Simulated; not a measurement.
# CuCo2Cl6, a composed functional: a self-consistent calculation at fixed positions

Program: an electronic-structure code (development build), plane waves with its own PAW datasets. The cell is a known structure type with other elements put in, at an estimated volume. It was generated, and needn't be a real material.

## Input

Lengths are in Å, energies in eV and positions fractional. Keys for the starting density, mixing and convergence are left out.

```yaml
crystal:
  lattice:
    - [0.0, 4.65322575, 4.65322575]
    - [4.65322575, 0.0, 4.65322575]
    - [4.65322575, 4.65322575, 0.0]
  atoms:
    - { symbol: Cu, position: [0.0, 0.0, 0.0] }
    - { symbol: Co, position: [0.25, 0.25, 0.25] }
    - { symbol: Co, position: [0.75, 0.75, 0.75] }
    - { symbol: Cl, position: [0.76, 0.24, 0.24] }
    - { symbol: Cl, position: [0.24, 0.76, 0.24] }
    - { symbol: Cl, position: [0.24, 0.76, 0.76] }
    - { symbol: Cl, position: [0.76, 0.24, 0.76] }
    - { symbol: Cl, position: [0.24, 0.24, 0.76] }
    - { symbol: Cl, position: [0.76, 0.76, 0.24] }
kpoints:
  mp_grid: { grid: [4, 4, 4], shift: [0.0, 0.0, 0.0] }
magnetization:
  spin_polarized: false
scf:
  occupations: { method: cold, width: 0.1589 }
  lower_state_search: "off"
hamiltonian:
  pseudopotentials: { kind: paw }
  xc: { exchange: { rpw86: 0.85, b88: 0.15 }, correlation: pbesol }
basis:
  ecutwfc: 420
```

## Result

- Free energy: -23536.5129 eV per cell, -2615.1681 eV per atom (its zero depends on the PAW datasets)
- Energy extrapolated to zero smearing: -23536.4890 eV per cell
- Valence electrons: 95
- k-points at the start of the run: 8
- Spin: not polarised

Electrons near each atom are the smooth valence density's integral over a sphere (radii in Å: Cu 1.40, Co 1.39, Cl 1.28). The spheres may overlap, only waves up to 11 Å⁻¹ are summed, and the values aren't ionic charges.

| Atom | Electrons |
|---|---|
| Cu 1 | 19.18 |
| Co 2 | 15.57 |
| Co 3 | 15.57 |
| Cl 4 | 6.15 |
| Cl 5 | 6.15 |
| Cl 6 | 6.15 |
| Cl 7 | 6.15 |
| Cl 8 | 6.15 |
| Cl 9 | 6.15 |

Long-wave Fourier components of the smooth valence density, as its integral over the cell times exp(-iG·r), in electrons:

| h k l | d, Å | Re | Im |
|---|---|---|---|
| 0 0 1 | 5.373 | 19.2 | 0.00 |
| 0 1 0 | 5.373 | 19.2 | 0.00 |
| 1 0 0 | 5.373 | 19.2 | 0.00 |
| 1 1 1 | 5.373 | 19.2 | 0.00 |
| 0 1 1 | 4.653 | -1.92 | 0.00 |
| 1 0 1 | 4.653 | -1.92 | 0.00 |
| 1 1 0 | 4.653 | -1.92 | 0.00 |
| 0 1 -1 | 3.290 | 33.1 | 0.00 |
| 1 0 -1 | 3.290 | 33.1 | 0.00 |
| 1 1 2 | 3.290 | 33.1 | 0.00 |
| 1 2 1 | 3.290 | 33.1 | 0.00 |
| 1 -1 0 | 3.290 | 33.1 | 0.00 |
| 2 1 1 | 3.290 | 33.1 | 0.00 |
| 0 1 2 | 2.806 | 13.6 | 0.00 |

This state isn't known to be the ground state.
